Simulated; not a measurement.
# YbAu2, a composed functional: a self-consistent calculation at fixed positions

Program: an electronic-structure code (development build), plane waves with its own PAW datasets. The cell is disordered. It was generated, and needn't be a real material.

## Input

Lengths are in Å, energies in eV and positions fractional. Keys for the starting density, mixing and convergence are left out.

```yaml
crystal:
  lattice:
    - [4.710904, 0.78749, 0.04774]
    - [0.359705, 3.9955, 0.581293]
    - [-0.752482, -0.063053, 3.375947]
  atoms:
    - { symbol: Yb, position: [0.441505, 0.709413, 0.773345] }
    - { symbol: Au, position: [0.938704, 0.942982, 0.099784] }
    - { symbol: Au, position: [0.978222, 0.389971, 0.556646] }
kpoints:
  mp_grid: { grid: [4, 5, 5], shift: [0.5, 0.5, 0.0] }
magnetization:
  spin_polarized: false
scf:
  occupations: { method: fermi_dirac }
  lower_state_search: "off"
hamiltonian:
  pseudopotentials: { kind: paw }
  xc: { exchange: slater, correlation: lda }
basis:
  ecutwfc: 420
```

## Result

- Free energy: -39291.6850 eV per cell, -13097.2283 eV per atom (its zero depends on the PAW datasets)
- Energy extrapolated to zero smearing: -39291.6230 eV per cell
- Valence electrons: 62
- k-points at the start of the run: 50
- Spin: not polarised

Electrons near each atom are the smooth valence density's integral over a sphere (radii in Å: Yb 1.40, Au 1.40). The spheres may overlap, only waves up to 11 Å⁻¹ are summed, and the values aren't ionic charges.

| Atom | Electrons |
|---|---|
| Yb 1 | 22.19 |
| Au 2 | 18.16 |
| Au 3 | 18.15 |

Long-wave Fourier components of the smooth valence density, as the integral over the cell of the density times exp(-iG·r), in electrons:

| h k l | d, Å | Re | Im |
|---|---|---|---|
| 1 0 0 | 4.485 | 10.6 | 0.65 |
| 0 1 0 | 3.870 | -2.39 | 14.1 |
| 1 1 0 | 3.447 | 11.1 | -15.2 |
| 0 0 1 | 3.338 | 0.93 | 14.2 |
| 1 0 -1 | 3.057 | -12.3 | 18.9 |
| 0 1 1 | 2.761 | 5.01 | -1.01 |
| 1 -1 0 | 2.593 | -0.18 | 20.4 |
| 1 1 -1 | 2.448 | -4.95 | 7.91 |
| 1 0 1 | 2.412 | 3.05 | -14.0 |
| 1 -1 -1 | 2.352 | 29.3 | 7.22 |
| 1 1 1 | 2.351 | 29.2 | 11.4 |
| 0 1 -1 | 2.345 | 22.2 | 20.6 |
| 2 0 0 | 2.242 | 23.8 | 16.9 |
| 2 1 0 | 2.230 | -12.2 | 7.91 |

This state isn't known to be the ground state.
